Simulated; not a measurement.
# As2Ag2K2, r2SCAN: a self-consistent calculation at fixed positions

Program: an electronic-structure code (development build), plane waves with its own PAW datasets. The cell is a known structure type with other elements put in, then strained and with its atoms displaced. It was generated, and needn't be a real material.

## Input

Lengths are in Å, energies in eV and positions fractional. Keys for the starting density, mixing and convergence are left out.

```yaml
crystal:
  lattice:
    - [4.441065, 0.03291, 0.007849]
    - [0.03291, 4.455711, -0.025884]
    - [0.014386, -0.047439, 8.188752]
  atoms:
    - { symbol: As, position: [0.030064, 0.483414, 0.197973] }
    - { symbol: As, position: [0.473905, 0.912986, 0.825676] }
    - { symbol: Ag, position: [0.999513, 0.882254, 0.996398] }
    - { symbol: Ag, position: [0.442082, 0.46956, 0.995414] }
    - { symbol: K, position: [0.968787, 0.491626, 0.638143] }
    - { symbol: K, position: [0.476503, 0.995397, 0.356077] }
kpoints:
  mp_grid: { grid: [4, 4, 3], shift: [0.5, 0.0, 0.5] }
magnetization:
  spin_polarized: false
scf:
  occupations: { method: fermi_dirac, width: 0.018 }
  lower_state_search: "off"
hamiltonian:
  pseudopotentials: { kind: paw }
  xc: r2scan
basis:
  ecutwfc: 500
```

## Result

- Free energy: -28022.7075 eV per cell, -4670.4512 eV per atom (its zero depends on the PAW datasets)
- Energy extrapolated to zero smearing: -28022.7052 eV per cell
- Valence electrons: 86
- k-points at the start of the run: 24
- Spin: not polarised

Electrons near each atom are the smooth valence density's integral over a sphere (radii in Å: As 1.40, Ag 1.40, K 1.40). The spheres may overlap, only waves up to 11 Å⁻¹ are summed, and the values aren't ionic charges.

| Atom | Electrons |
|---|---|
| As 1 | 14.08 |
| As 2 | 14.11 |
| Ag 3 | 18.18 |
| Ag 4 | 18.19 |
| K 5 | 7.85 |
| K 6 | 7.85 |

Long-wave Fourier components of the smooth valence density, as the integral over the cell of the density times exp(-iG·r), in electrons:

| h k l | d, Å | Re | Im |
|---|---|---|---|
| 0 0 1 | 8.188 | 36.6 | -0.11 |
| 0 1 0 | 4.455 | -5.53 | 12.6 |
| 1 0 0 | 4.441 | 0.93 | -9.53 |
| 0 0 2 | 4.094 | 10.9 | 3.96 |
| 0 1 -1 | 3.933 | 3.78 | -0.67 |
| 1 0 1 | 3.910 | -2.60 | -18.9 |
| 1 0 -1 | 3.898 | 1.09 | 4.99 |
| 0 1 1 | 3.894 | -8.89 | 19.8 |
| 1 1 0 | 3.169 | -7.86 | 7.62 |
| 1 -1 0 | 3.122 | -7.50 | -0.97 |
| 0 1 -2 | 3.032 | 5.04 | -18.7 |
| 1 0 2 | 3.016 | 1.27 | -25.9 |
| 1 0 -2 | 3.005 | -2.99 | 21.8 |
| 0 1 2 | 2.997 | -6.02 | 26.4 |

This state isn't known to be the ground state.
